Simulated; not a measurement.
# O4S4La4Cu4, PBE: a self-consistent calculation at fixed positions

Program: an electronic-structure code (development build), plane waves with its own PAW datasets. The cell is a slab in vacuum. It was generated, and needn't be a real material.

## Input

Lengths are in Å, energies in eV and positions fractional. Keys for the starting density, mixing and convergence are left out.

```yaml
crystal:
  lattice:
    - [4.058292, 0.0, 0.0]
    - [0.197251, 11.390044, 0.0]
    - [0.0, 0.0, 21.6441001]
  atoms:
    - { symbol: O, position: [0.782839, 0.935487, 0.39271672] }
    - { symbol: O, position: [0.692578, 0.714397, 0.52732888] }
    - { symbol: O, position: [0.244613, 0.838163, 0.45572722] }
    - { symbol: O, position: [0.255708, 0.580374, 0.60728328] }
    - { symbol: S, position: [0.24455, 0.543832, 0.43342916] }
    - { symbol: S, position: [0.219148, 0.290523, 0.58487967] }
    - { symbol: S, position: [0.761764, 0.250866, 0.41812378] }
    - { symbol: S, position: [0.738141, 0.011473, 0.55516308] }
    - { symbol: La, position: [0.277659, 0.044322, 0.42563513] }
    - { symbol: La, position: [0.207193, 0.801334, 0.5820297] }
    - { symbol: La, position: [0.718877, 0.748958, 0.41863942] }
    - { symbol: La, position: [0.722783, 0.513903, 0.56404239] }
    - { symbol: Cu, position: [0.703874, 0.466976, 0.39288355] }
    - { symbol: Cu, position: [0.728735, 0.218479, 0.52595364] }
    - { symbol: Cu, position: [0.25387, 0.344602, 0.44819404] }
    - { symbol: Cu, position: [0.26162, 0.083243, 0.60548461] }
kpoints:
  mp_grid: { grid: [5, 2, 1], shift: [0.5, 0.5, 0.0] }
magnetization:
  spin_polarized: false
scf:
  occupations: { method: fermi_dirac, width: 0.0904 }
  lower_state_search: "off"
hamiltonian:
  pseudopotentials: { kind: paw }
  xc: pbe
efield:
  axis: 3
  dipole_correction: true
  amplitude: 0.252
basis:
  ecutwfc: 420
```

## Result

- Free energy: -57395.6190 eV per cell, -3587.2262 eV per atom (its zero depends on the PAW datasets)
- Energy extrapolated to zero smearing: -57395.6169 eV per cell
- Valence electrons: 168
- k-points at the start of the run: 5
- Spin: not polarised

Electrons near each atom are the smooth valence density's integral over a sphere (radii in Å: O 0.95, S 1.32, La 1.40, Cu 1.40). The spheres may overlap, only waves up to 11 Å⁻¹ are summed, and the values aren't ionic charges.

| Atom | Electrons |
|---|---|
| O 1 | 5.63 |
| O 2 | 5.63 |
| O 3 | 5.63 |
| O 4 | 5.61 |
| S 5 | 5.42 |
| S 6 | 5.26 |
| S 7 | 5.41 |
| S 8 | 5.32 |
| La 9 | 8.12 |
| La 10 | 8.11 |
| La 11 | 8.35 |
| La 12 | 8.22 |
| Cu 13 | 18.45 |
| Cu 14 | 18.45 |
| Cu 15 | 18.57 |
| Cu 16 | 18.34 |

Long-wave Fourier components of the smooth valence density, as its integral over the cell times exp(-iG·r), in electrons:

| h k l | d, Å | Re | Im |
|---|---|---|---|
| 0 0 1 | 21.644 | -147 | -4.72 |
| 0 1 0 | 11.390 | -5.32 | -23.3 |
| 0 0 2 | 10.822 | 91.4 | 7.91 |
| 0 1 1 | 10.080 | 5.66 | 35.7 |
| 0 1 -1 | 10.080 | 3.69 | 7.56 |
| 0 1 2 | 7.846 | -4.13 | -39.6 |
| 0 1 -2 | 7.846 | -1.77 | 5.26 |
| 0 0 3 | 7.215 | -24.5 | -8.67 |
| 0 1 3 | 6.095 | 1.02 | 33.5 |
| 0 1 -3 | 6.095 | 0.43 | -10.7 |
| 0 2 0 | 5.695 | 1.58 | 1.66 |
| 0 2 1 | 5.508 | 25.4 | -7.27 |
| 0 2 -1 | 5.508 | -18.3 | 2.38 |
| 0 0 4 | 5.411 | -29.8 | 6.98 |

This state isn't known to be the ground state.
